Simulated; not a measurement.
# ZnCu, PBE: a self-consistent calculation at fixed positions

Program: an electronic-structure code (development build), plane waves with its own PAW datasets. The cell is a known structure type with other elements put in, then strained and with its atoms displaced. It was generated, and needn't be a real material.

## Input

Lengths are in Å, energies in eV and positions fractional. Keys for the starting density, mixing and convergence are left out.

```yaml
crystal:
  lattice:
    - [2.976039, -0.005847, 0.0047]
    - [-0.005847, 2.902402, 0.02249]
    - [0.0047, 0.02249, 2.942476]
  atoms:
    - { symbol: Zn, position: [0.400297, 0.542385, 0.473392] }
    - { symbol: Cu, position: [0.89682, 0.910356, 0.887574] }
kpoints:
  mp_grid: { grid: [6, 6, 6], shift: [0.0, 0.0, 0.0] }
magnetization:
  spin_polarized: false
scf:
  occupations: { method: tetrahedron }
  lower_state_search: "off"
hamiltonian:
  pseudopotentials: { kind: paw }
  xc: pbe
basis:
  ecutwfc: 420
```

## Result

- Free energy: -9943.8151 eV per cell, -4971.9076 eV per atom (its zero depends on the PAW datasets)
- Valence electrons: 31
- k-points at the start of the run: 112
- Spin: not polarised

Electrons near each atom are the smooth valence density's integral over a sphere (radii in Å: Zn 1.40, Cu 1.40). The spheres may overlap, only waves up to 11 Å⁻¹ are summed, and the values aren't ionic charges.

| Atom | Electrons |
|---|---|
| Zn 1 | 11.67 |
| Cu 2 | 18.85 |

Long-wave Fourier components of the smooth valence density, as its integral over the cell times exp(-iG·r), in electrons:

| h k l | d, Å | Re | Im |
|---|---|---|---|
| 1 0 0 | 2.976 | 4.77 | 3.85 |
| 0 0 1 | 2.942 | 2.74 | 8.02 |
| 0 1 0 | 2.902 | 4.13 | 9.89 |
| 1 0 1 | 2.096 | 7.13 | 16.2 |
| 1 0 -1 | 2.089 | 17.6 | 2.23 |
| 0 1 1 | 2.082 | 9.95 | 10.5 |
| 1 -1 0 | 2.082 | 15.7 | 6.09 |
| 1 1 0 | 2.074 | 10.2 | 13.2 |
| 0 1 -1 | 2.050 | 17.3 | -4.37 |
| 1 -1 -1 | 1.707 | 3.90 | -9.42 |
| 1 1 1 | 1.706 | -8.13 | 6.51 |
| 1 -1 1 | 1.692 | 4.21 | 2.20 |
| 1 1 -1 | 1.685 | 3.19 | 3.68 |
| 2 0 0 | 1.488 | 3.80 | 12.7 |

This state isn't known to be the ground state.
